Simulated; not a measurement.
# K2CrCl4C, r2SCAN: a self-consistent calculation at fixed positions

Program: an electronic-structure code (development build), plane waves with its own PAW datasets. The cell is a crystal's, with a point defect. It was generated, and needn't be a real material.

## Input

Lengths are in Å, energies in eV and positions fractional. Keys for the starting density, mixing and convergence are left out.

```yaml
crystal:
  lattice:
    - [0.034313, 4.869501, -0.030421]
    - [4.984194, 0.034313, 0.02708]
    - [2.46773, 2.498552, -7.639948]
  atoms:
    - { symbol: K, position: [0.395279, 0.380163, 0.251081] }
    - { symbol: K, position: [0.69449, 0.583246, 0.672249] }
    - { symbol: Cr, position: [0.99171, 0.029549, 0.984528] }
    - { symbol: Cl, position: [0.640552, 0.080177, 0.701151] }
    - { symbol: Cl, position: [0.179907, 0.690379, 0.709126] }
    - { symbol: Cl, position: [0.306355, 0.859891, 0.283596] }
    - { symbol: Cl, position: [0.864787, 0.348651, 0.330888] }
    - { symbol: C, position: [0.052071, 0.204502, 0.673145] }
kpoints:
  mp_grid: { grid: [4, 4, 3], shift: [0.5, 0.0, 0.0] }
magnetization:
  spin_polarized: false
scf:
  occupations: { method: cold, width: 0.1372 }
  lower_state_search: "off"
hamiltonian:
  pseudopotentials: { kind: paw }
  xc: r2scan
basis:
  ecutwfc: 500
```

## Result

- Free energy: -11048.3623 eV per cell, -1381.0453 eV per atom (its zero depends on the PAW datasets)
- Energy extrapolated to zero smearing: -11048.3623 eV per cell
- Valence electrons: 64
- k-points at the start of the run: 24
- Spin: not polarised

Electrons near each atom are the smooth valence density's integral over a sphere (radii in Å: K 1.40, Cr 1.40, Cl 1.28, C 1.06). The spheres may overlap, only waves up to 11 Å⁻¹ are summed, and the values aren't ionic charges.

| Atom | Electrons |
|---|---|
| K 1 | 8.19 |
| K 2 | 8.19 |
| Cr 3 | 12.51 |
| Cl 4 | 6.31 |
| Cl 5 | 6.24 |
| Cl 6 | 6.26 |
| Cl 7 | 6.31 |
| C 8 | 3.17 |

Long-wave Fourier components of the smooth valence density, as its integral over the cell times exp(-iG·r), in electrons:

| h k l | d, Å | Re | Im |
|---|---|---|---|
| 0 0 1 | 7.638 | -0.85 | 3.71 |
| 0 1 0 | 4.753 | 4.17 | -4.25 |
| 0 1 1 | 4.723 | 6.55 | 2.13 |
| 1 0 1 | 4.656 | 0.62 | 1.98 |
| 1 0 0 | 4.622 | 7.26 | 0.00 |
| 0 0 2 | 3.819 | -15.5 | -3.96 |
| 0 1 -1 | 3.581 | 18.0 | -4.41 |
| 0 1 2 | 3.542 | 16.9 | 2.12 |
| 1 0 2 | 3.541 | 17.3 | 8.31 |
| 1 1 1 | 3.507 | 7.93 | 1.40 |
| 1 0 -1 | 3.497 | 17.4 | -6.59 |
| 1 -1 0 | 3.458 | 5.00 | 0.61 |
| 1 1 2 | 3.189 | 7.10 | 0.79 |
| 1 1 0 | 3.186 | 14.0 | -4.28 |

This state isn't known to be the ground state.
